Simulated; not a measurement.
# Ti2As2Te2, HSE06: a self-consistent calculation at fixed positions

Program: an electronic-structure code (development build), plane waves with its own PAW datasets. The cell is strained, with displaced atoms. It was generated, and needn't be a real material.

## Input

Lengths are in Å, energies in eV and positions fractional. Keys for the starting density, mixing and convergence are left out.

```yaml
crystal:
  lattice:
    - [-0.028067, 5.195823, -0.047502]
    - [3.574097, -0.019105, 0.066792]
    - [1.653433, 2.646249, -6.241879]
  atoms:
    - { symbol: Ti, position: [0.097695, 0.643295, 0.767548], spin: 1.0 }
    - { symbol: Ti, position: [0.875919, 0.315978, 0.262463], spin: 1.0 }
    - { symbol: As, position: [0.245213, 0.962655, 0.011125], spin: 0.0 }
    - { symbol: As, position: [0.703248, 0.034439, 0.026038], spin: 0.0 }
    - { symbol: Te, position: [0.302592, 0.244146, 0.429717], spin: 0.0 }
    - { symbol: Te, position: [0.722121, 0.695846, 0.533313], spin: 0.0 }
kpoints:
  mp_grid: { grid: [2, 3, 2], shift: [0, 0, 0] }
magnetization:
  spin_polarized: true
scf:
  occupations: { method: fermi_dirac }
hamiltonian:
  pseudopotentials: { kind: paw }
  xc: hse06
basis:
  ecutwfc: 420
```

## Result

The hybrid ran on the mesh above. Its free energy and density were then corrected to a 4×5×3 mesh, by adding the change that a PBE run showed between the two meshes.

- Free energy: -28684.0917 eV per cell, -4780.6820 eV per atom (its zero depends on the PAW datasets)
- Valence electrons: 86
- k-points at the start of the run: 8
- Spin: collinear, with every site's spin moment under 0.01 μB

Electrons near each atom are the smooth valence density's integral over a sphere (radii in Å: Ti 1.40, As 1.40, Te 1.40). The spheres may overlap, only waves up to 11 Å⁻¹ are summed, and the values aren't ionic charges.

| Atom | Electrons |
|---|---|
| Ti 1 | 10.83 |
| Ti 2 | 11.33 |
| As 3 | 14.22 |
| As 4 | 14.20 |
| Te 5 | 14.29 |
| Te 6 | 14.43 |

Long-wave Fourier components of the smooth valence density, as its integral over the cell times exp(-iG·r), in electrons:

| h k l | d, Å | Re | Im |
|---|---|---|---|
| 0 0 1 | 6.247 | 0.97 | -6.22 |
| 1 0 1 | 4.828 | 8.61 | -0.38 |
| 1 0 0 | 4.766 | 5.10 | 1.22 |
| 0 1 0 | 3.469 | 9.99 | -1.52 |
| 0 1 1 | 3.401 | 3.55 | -3.75 |
| 1 0 2 | 3.279 | -4.56 | 2.46 |
| 1 0 -1 | 3.221 | -2.37 | -4.76 |
| 0 0 2 | 3.124 | 20.4 | 1.63 |
| 1 -1 0 | 2.958 | -2.59 | -5.26 |
| 1 1 1 | 2.929 | 6.80 | 2.63 |
| 0 1 -1 | 2.763 | 37.7 | 5.41 |
| 1 -1 1 | 2.717 | -18.0 | 1.78 |
| 1 1 0 | 2.674 | -11.6 | -1.07 |
| 0 1 2 | 2.662 | 30.6 | -0.96 |

This state isn't known to be the ground state.
